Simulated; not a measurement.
# H8Br2N4Zn, PBE: a self-consistent calculation at fixed positions

Program: an electronic-structure code (development build), plane waves with its own PAW datasets. The cell is a known structure type with other elements put in, at an estimated volume. It was generated, and needn't be a real material.

## Input

Lengths are in Å, energies in eV and positions fractional. Keys for the starting density, mixing and convergence are left out.

```yaml
crystal:
  lattice:
    - [4.535173, 3.995392, 0.0]
    - [4.535173, -3.995392, 0.0]
    - [1.115663, 0.0, -4.014784]
  atoms:
    - { symbol: H, position: [0.325, 0.999, 0.464] }
    - { symbol: H, position: [0.001, 0.675, 0.536] }
    - { symbol: H, position: [0.675, 0.001, 0.536] }
    - { symbol: H, position: [0.999, 0.325, 0.464] }
    - { symbol: Br, position: [0.2868, 0.2868, 0.0] }
    - { symbol: Br, position: [0.7132, 0.7132, 0.0] }
    - { symbol: "N", position: [0.239, 0.855, 0.619] }
    - { symbol: "N", position: [0.145, 0.761, 0.381] }
    - { symbol: "N", position: [0.761, 0.145, 0.381] }
    - { symbol: "N", position: [0.855, 0.239, 0.619] }
    - { symbol: H, position: [0.384, 0.734, 0.67] }
    - { symbol: H, position: [0.266, 0.616, 0.33] }
    - { symbol: H, position: [0.616, 0.266, 0.33] }
    - { symbol: H, position: [0.734, 0.384, 0.67] }
    - { symbol: Zn, position: [0.0, 0.0, 0.0] }
kpoints:
  mp_grid: { grid: [3, 3, 5], shift: [0.5, 0.5, 0.0] }
magnetization:
  spin_polarized: false
scf:
  occupations: { method: gaussian, width: 0.063 }
  lower_state_search: "off"
hamiltonian:
  pseudopotentials: { kind: paw }
  xc: pbe
basis:
  ecutwfc: 420
```

## Result

- Free energy: -10551.9920 eV per cell, -703.4661 eV per atom (its zero depends on the PAW datasets)
- Energy extrapolated to zero smearing: -10551.9920 eV per cell
- Valence electrons: 54
- k-points at the start of the run: 16
- Spin: not polarised

Electrons near each atom are the smooth valence density's integral over a sphere (radii in Å: H 0.66, Br 1.40, N 1.02, Zn 1.40). The spheres may overlap, only waves up to 11 Å⁻¹ are summed, and the values aren't ionic charges.

| Atom | Electrons |
|---|---|
| H 1 | 0.84 |
| H 2 | 0.84 |
| H 3 | 0.84 |
| H 4 | 0.84 |
| Br 5 | 6.14 |
| Br 6 | 6.14 |
| N 7 | 5.33 |
| N 8 | 5.33 |
| N 9 | 5.33 |
| N 10 | 5.33 |
| H 11 | 0.83 |
| H 12 | 0.83 |
| H 13 | 0.83 |
| H 14 | 0.83 |
| Zn 15 | 11.38 |

Long-wave Fourier components of the smooth valence density, as its integral over the cell times exp(-iG·r), in electrons:

| h k l | d, Å | Re | Im |
|---|---|---|---|
| 0 1 0 | 5.897 | 13.8 | 0.00 |
| 1 0 0 | 5.897 | 13.8 | 0.00 |
| 1 1 0 | 4.370 | 16.0 | 0.00 |
| 0 0 1 | 4.015 | 2.77 | 0.00 |
| 1 -1 0 | 3.995 | 3.35 | 0.00 |
| 0 1 1 | 3.639 | 3.99 | 0.00 |
| 1 0 1 | 3.639 | 3.99 | 0.00 |
| 1 1 1 | 3.453 | 0.54 | 0.00 |
| 0 1 -1 | 3.071 | 3.17 | 0.00 |
| 1 0 -1 | 3.071 | 3.17 | 0.00 |
| 0 2 0 | 2.949 | -5.42 | 0.00 |
| 2 0 0 | 2.949 | -5.42 | 0.00 |
| 1 -1 1 | 2.832 | 21.7 | 0.00 |
| 1 -1 -1 | 2.832 | 21.7 | 0.00 |

This state isn't known to be the ground state.
